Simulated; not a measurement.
# F6KYCs2, PBE: a self-consistent calculation at fixed positions

Program: an electronic-structure code (development build), plane waves with its own PAW datasets. The cell matches entry 1539460 of the Crystallography Open Database, at 0.976 times its volume per atom.

## Input

Lengths are in Å, energies in eV and positions fractional. Keys for the starting density, mixing and convergence are left out.

```yaml
crystal:
  lattice:
    - [0.0, 4.68415, 4.68415]
    - [4.68415, 0.0, 4.68415]
    - [4.68415, 4.68415, 0.0]
  atoms:
    - { symbol: F, position: [0.775, 0.225, 0.225] }
    - { symbol: F, position: [0.225, 0.775, 0.225] }
    - { symbol: F, position: [0.225, 0.775, 0.775] }
    - { symbol: F, position: [0.775, 0.225, 0.775] }
    - { symbol: F, position: [0.225, 0.225, 0.775] }
    - { symbol: F, position: [0.775, 0.775, 0.225] }
    - { symbol: K, position: [0.5, 0.5, 0.5] }
    - { symbol: "Y", position: [0.0, 0.0, 0.0] }
    - { symbol: Cs, position: [0.25, 0.25, 0.25] }
    - { symbol: Cs, position: [0.75, 0.75, 0.75] }
kpoints:
  mp_grid: { grid: [4, 4, 4], shift: [0.0, 0.0, 0.0] }
magnetization:
  spin_polarized: false
scf:
  occupations: { method: fermi_dirac }
  lower_state_search: "off"
hamiltonian:
  pseudopotentials: { kind: paw }
  xc: pbe
basis:
  ecutwfc: 420
```

## Result

- Free energy: -21594.6722 eV per cell, -2159.4672 eV per atom (its zero depends on the PAW datasets)
- Energy extrapolated to zero smearing: -21594.6722 eV per cell
- Valence electrons: 80
- k-points at the start of the run: 8
- Spin: not polarised

Electrons near each atom are the smooth valence density's integral over a sphere (radii in Å: F 0.96, K 1.40, Y 1.40, Cs 1.40). The spheres may overlap, only waves up to 11 Å⁻¹ are summed, and the values aren't ionic charges.

| Atom | Electrons |
|---|---|
| F 1 | 6.73 |
| F 2 | 6.73 |
| F 3 | 6.73 |
| F 4 | 6.73 |
| F 5 | 6.73 |
| F 6 | 6.73 |
| K 7 | 7.90 |
| Y 8 | 9.37 |
| Cs 9 | 6.68 |
| Cs 10 | 6.68 |

Long-wave Fourier components of the smooth valence density, as its integral over the cell times exp(-iG·r), in electrons:

| h k l | d, Å | Re | Im |
|---|---|---|---|
| 0 0 1 | 5.409 | 7.24 | 0.00 |
| 0 1 0 | 5.409 | 7.24 | 0.00 |
| 1 0 0 | 5.409 | 7.24 | 0.00 |
| 1 1 1 | 5.409 | 7.24 | 0.00 |
| 0 1 1 | 4.684 | 17.1 | 0.00 |
| 1 0 1 | 4.684 | 17.1 | 0.00 |
| 1 1 0 | 4.684 | 17.1 | 0.00 |
| 0 1 -1 | 3.312 | 8.06 | 0.00 |
| 1 0 -1 | 3.312 | 8.06 | 0.00 |
| 1 1 2 | 3.312 | 8.06 | 0.00 |
| 1 2 1 | 3.312 | 8.06 | 0.00 |
| 1 -1 0 | 3.312 | 8.06 | 0.00 |
| 2 1 1 | 3.312 | 8.06 | 0.00 |
| 0 1 2 | 2.825 | -1.35 | 0.00 |

This state isn't known to be the ground state.
